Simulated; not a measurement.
# Si2BaMg2, HSE06 with spin-orbit coupling: a self-consistent calculation at fixed positions

Program: an electronic-structure code (development build), plane waves with its own PAW datasets. The cell is a known structure type with other elements put in, at an estimated volume. It was generated, and needn't be a real material.

## Input

Lengths are in Å, energies in eV and positions fractional. Keys for the starting density, mixing and convergence are left out.

```yaml
crystal:
  lattice:
    - [0.0, 4.202289, 0.0]
    - [4.202289, 0.0, 0.0]
    - [2.101144, 2.101144, -6.754338]
  atoms:
    - { symbol: Si, position: [0.36237, 0.36237, 0.27526] }
    - { symbol: Si, position: [0.63763, 0.63763, 0.72474] }
    - { symbol: Ba, position: [0.0, 0.0, 0.0] }
    - { symbol: Mg, position: [0.75, 0.25, 0.5] }
    - { symbol: Mg, position: [0.25, 0.75, 0.5] }
kpoints:
  mp_grid: { grid: [3, 3, 2], shift: [0, 0, 0] }
magnetization:
  noncollinear: true
  spin_orbit: true
scf:
  occupations: { method: fermi_dirac }
hamiltonian:
  pseudopotentials: { kind: paw_fr }
  xc: hse06
basis:
  ecutwfc: 420
```

## Result

The hybrid ran on the mesh above. Its free energy and density were then corrected to a 5×5×3 mesh, by adding the change that a PBE run showed between the two meshes.

- Free energy: -11073.8741 eV per cell, -2214.7748 eV per atom (its zero depends on the PAW datasets)
- Valence electrons: 38
- k-points at the start of the run: 8
- Spin: spinor wavefunctions, with every site's spin moment under 0.01 μB

Electrons near each atom are the smooth valence density's integral over a sphere (radii in Å: Si 1.40, Ba 1.40, Mg 1.40). The spheres may overlap, only waves up to 11 Å⁻¹ are summed, and the values aren't ionic charges.

| Atom | Electrons |
|---|---|
| Si 1 | 3.24 |
| Si 2 | 3.24 |
| Ba 3 | 7.36 |
| Mg 4 | 9.22 |
| Mg 5 | 9.22 |

Long-wave Fourier components of the smooth valence density, as its integral over the cell times exp(-iG·r), in electrons:

| h k l | d, Å | Re | Im |
|---|---|---|---|
| 0 0 1 | 6.754 | -11.5 | 0.00 |
| 0 1 0 | 4.013 | 2.53 | 0.00 |
| 0 1 1 | 4.013 | 2.53 | 0.00 |
| 1 0 0 | 4.013 | 2.53 | 0.00 |
| 1 0 1 | 4.013 | 2.53 | 0.00 |
| 0 0 2 | 3.377 | 16.2 | 0.00 |
| 1 0 -1 | 3.072 | 5.55 | 0.00 |
| 0 1 2 | 3.072 | 5.55 | 0.00 |
| 0 1 -1 | 3.072 | 5.55 | 0.00 |
| 1 0 2 | 3.072 | 5.55 | 0.00 |
| 1 1 1 | 2.971 | -8.74 | 0.00 |
| 1 -1 0 | 2.971 | -8.74 | 0.00 |
| 1 1 0 | 2.720 | 16.1 | 0.00 |
| 1 -1 1 | 2.720 | 16.1 | 0.00 |

This state isn't known to be the ground state.
